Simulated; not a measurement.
# Ni, r2SCAN +U: a self-consistent calculation at fixed positions

Program: an electronic-structure code (development build), plane waves with its own PAW datasets. The cell is a known structure type with other elements put in, at an estimated volume. It was generated, and needn't be a real material.

## Input

Lengths are in Å, energies in eV and positions fractional. Keys for the starting density, mixing and convergence are left out.

```yaml
crystal:
  lattice:
    - [0.0, 1.751952, 1.751952]
    - [1.751952, 0.0, 1.751952]
    - [1.751952, 1.751952, 0.0]
  atoms:
    - { symbol: Ni, position: [0.0, 0.0, 0.0] }
kpoints:
  mp_grid: { grid: [9, 9, 9], shift: [0.0, 0.0, 0.0] }
magnetization:
  spin_polarized: false
scf:
  occupations: { method: fermi_dirac, width: 0.0249 }
  lower_state_search: "off"
hamiltonian:
  pseudopotentials: { kind: paw }
  xc: r2scan
  hubbard:
    projectors: all-electron-ortho-atomic
    sites: [{ species: Ni, l: d, u_eff: 1.14 }]
basis:
  ecutwfc: 500
```

## Result

- Free energy: -5844.6013 eV per cell, -5844.6013 eV per atom (its zero depends on the PAW datasets)
- Energy extrapolated to zero smearing: -5844.5975 eV per cell
- Valence electrons: 18
- k-points at the start of the run: 35
- Spin: not polarised

Electrons near each atom are the smooth valence density's integral over a sphere (radii in Å: Ni 1.38). The spheres may overlap, only waves up to 11 Å⁻¹ are summed, and the values aren't ionic charges.

| Atom | Electrons |
|---|---|
| Ni 1 | 18.05 |

Eigenvalues of the Hubbard occupation matrices (for one spin):

- Ni 1 3d: 0.85 0.85 0.85 0.94 0.94

Long-wave Fourier components of the smooth valence density, as its integral over the cell times exp(-iG·r), in electrons:

| h k l | d, Å | Re | Im |
|---|---|---|---|
| 0 0 1 | 2.023 | 10.6 | 0.00 |
| 0 1 0 | 2.023 | 10.6 | 0.00 |
| 1 0 0 | 2.023 | 10.6 | 0.00 |
| 1 1 1 | 2.023 | 10.6 | 0.00 |
| 0 1 1 | 1.752 | 9.30 | 0.00 |
| 1 0 1 | 1.752 | 9.30 | 0.00 |
| 1 1 0 | 1.752 | 9.30 | 0.00 |
| 0 1 -1 | 1.239 | 5.96 | 0.00 |
| 1 0 -1 | 1.239 | 5.96 | 0.00 |
| 1 1 2 | 1.239 | 5.96 | 0.00 |
| 1 2 1 | 1.239 | 5.96 | 0.00 |
| 1 -1 0 | 1.239 | 5.96 | 0.00 |
| 2 1 1 | 1.239 | 5.96 | 0.00 |
| 0 1 2 | 1.056 | 4.39 | 0.00 |

This state isn't known to be the ground state.
